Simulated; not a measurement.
# CdI2, r2SCAN: a self-consistent calculation at fixed positions

Program: an electronic-structure code (development build), plane waves with its own PAW datasets. The cell is a known structure type with other elements put in, at an estimated volume. It was generated, and needn't be a real material.

## Input

Lengths are in Å, energies in eV and positions fractional. Keys for the starting density, mixing and convergence are left out.

```yaml
crystal:
  lattice:
    - [4.424028, 0.0, 0.0]
    - [-2.212014, 3.831323, 0.0]
    - [0.0, 0.0, 6.807799]
  atoms:
    - { symbol: Cd, position: [0.0, 0.0, 0.0] }
    - { symbol: I, position: [0.33333, 0.66667, 0.25] }
    - { symbol: I, position: [0.66667, 0.33333, 0.75] }
kpoints:
  mp_grid: { grid: [5, 5, 3], shift: [0.0, 0.0, 0.0] }
magnetization:
  spin_polarized: false
scf:
  occupations: { method: fermi_dirac }
  lower_state_search: "off"
hamiltonian:
  pseudopotentials: { kind: paw }
  xc: r2scan
basis:
  ecutwfc: 500
```

## Result

- Free energy: -23326.3556 eV per cell, -7775.4519 eV per atom (its zero depends on the PAW datasets)
- Energy extrapolated to zero smearing: -23326.3556 eV per cell
- Valence electrons: 54
- k-points at the start of the run: 12
- Spin: not polarised

Electrons near each atom are the smooth valence density's integral over a sphere (radii in Å: Cd 1.40, I 1.40). The spheres may overlap, only waves up to 11 Å⁻¹ are summed, and the values aren't ionic charges.

| Atom | Electrons |
|---|---|
| Cd 1 | 18.46 |
| I 2 | 15.08 |
| I 3 | 15.08 |

Long-wave Fourier components of the smooth valence density, as its integral over the cell times exp(-iG·r), in electrons:

| h k l | d, Å | Re | Im |
|---|---|---|---|
| 0 0 1 | 6.808 | 18.1 | 0.00 |
| 0 1 0 | 3.831 | 3.21 | 0.00 |
| 1 0 0 | 3.831 | 3.21 | 0.00 |
| 1 -1 0 | 3.831 | 3.21 | 0.00 |
| 0 0 2 | 3.404 | -7.85 | 0.00 |
| 0 1 1 | 3.339 | 33.4 | 0.00 |
| 0 1 -1 | 3.339 | -4.82 | 0.00 |
| 1 0 1 | 3.339 | -4.82 | 0.00 |
| 1 0 -1 | 3.339 | 33.4 | 0.00 |
| 1 -1 1 | 3.339 | 33.4 | 0.00 |
| 1 -1 -1 | 3.339 | -4.82 | 0.00 |
| 0 1 2 | 2.545 | 20.6 | 0.00 |
| 0 1 -2 | 2.545 | 20.4 | 0.00 |
| 1 0 2 | 2.545 | 20.4 | 0.00 |

This state isn't known to be the ground state.
